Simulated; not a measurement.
# Fe4P2O10, PBE: a self-consistent calculation at fixed positions

Program: an electronic-structure code (development build), plane waves with its own PAW datasets. The cell is strained, with displaced atoms. It was generated, and needn't be a real material.

## Input

Lengths are in Å, energies in eV and positions fractional. Keys for the starting density, mixing and convergence are left out.

```yaml
crystal:
  lattice:
    - [0.043746, 5.487131, -0.086906]
    - [5.560748, 0.043746, -0.023818]
    - [2.830049, 2.86688, -6.370589]
  atoms:
    - { symbol: Fe, position: [0.503776, 0.505948, 0.998213] }
    - { symbol: Fe, position: [0.509594, 0.989135, 0.498049] }
    - { symbol: Fe, position: [0.001337, 0.500033, 0.000581] }
    - { symbol: Fe, position: [0.505213, 0.496878, 0.50193] }
    - { symbol: P, position: [0.870095, 0.128888, 0.755559] }
    - { symbol: P, position: [0.122022, 0.873653, 0.251465] }
    - { symbol: O, position: [0.306079, 0.808644, 0.38756] }
    - { symbol: O, position: [0.818806, 0.81377, 0.880315] }
    - { symbol: O, position: [0.810182, 0.817366, 0.382558] }
    - { symbol: O, position: [0.806448, 0.30056, 0.887435] }
    - { symbol: O, position: [0.692374, 0.188058, 0.614524] }
    - { symbol: O, position: [0.18913, 0.698541, 0.118577] }
    - { symbol: O, position: [0.183242, 0.181306, 0.61782] }
    - { symbol: O, position: [0.197861, 0.192376, 0.110784] }
    - { symbol: O, position: [0.623441, 0.376449, 0.247226] }
    - { symbol: O, position: [0.376746, 0.629809, 0.746504] }
kpoints:
  mp_grid: { grid: [4, 4, 3], shift: [0.5, 0.5, 0.5] }
magnetization:
  spin_polarized: false
scf:
  occupations: { method: fermi_dirac }
  lower_state_search: "off"
hamiltonian:
  pseudopotentials: { kind: paw }
  xc: pbe
basis:
  ecutwfc: 420
```

## Result

- Free energy: -25103.4048 eV per cell, -1568.9628 eV per atom (its zero depends on the PAW datasets)
- Energy extrapolated to zero smearing: -25103.1625 eV per cell
- Valence electrons: 134
- k-points at the start of the run: 24
- Spin: not polarised

Electrons near each atom are the smooth valence density's integral over a sphere (radii in Å: Fe 1.40, P 1.39, O 0.95). The spheres may overlap, only waves up to 11 Å⁻¹ are summed, and the values aren't ionic charges.

| Atom | Electrons |
|---|---|
| Fe 1 | 15.58 |
| Fe 2 | 15.72 |
| Fe 3 | 15.61 |
| Fe 4 | 15.54 |
| P 5 | 8.46 |
| P 6 | 8.29 |
| O 7 | 5.74 |
| O 8 | 5.80 |
| O 9 | 5.86 |
| O 10 | 5.83 |
| O 11 | 5.75 |
| O 12 | 5.80 |
| O 13 | 5.81 |
| O 14 | 5.77 |
| O 15 | 5.54 |
| O 16 | 5.55 |

Long-wave Fourier components of the smooth valence density, as its integral over the cell times exp(-iG·r), in electrons:

| h k l | d, Å | Re | Im |
|---|---|---|---|
| 0 0 1 | 6.313 | 0.08 | 0.26 |
| 0 1 1 | 5.104 | -23.3 | -0.77 |
| 1 0 1 | 5.090 | 23.3 | -0.92 |
| 0 1 0 | 5.073 | -21.8 | 1.26 |
| 1 0 0 | 4.973 | -22.6 | 1.48 |
| 1 1 1 | 3.936 | 0.23 | 0.69 |
| 1 -1 0 | 3.874 | 0.04 | 1.02 |
| 1 0 2 | 3.391 | -36.7 | 1.20 |
| 1 1 2 | 3.384 | -13.9 | -1.38 |
| 0 1 2 | 3.369 | -35.9 | 1.11 |
| 0 1 -1 | 3.342 | -36.4 | -0.83 |
| 1 -1 1 | 3.327 | -13.2 | -0.74 |
| 1 1 0 | 3.297 | 14.0 | -0.48 |
| 1 0 -1 | 3.289 | 35.9 | -0.98 |

This state isn't known to be the ground state.
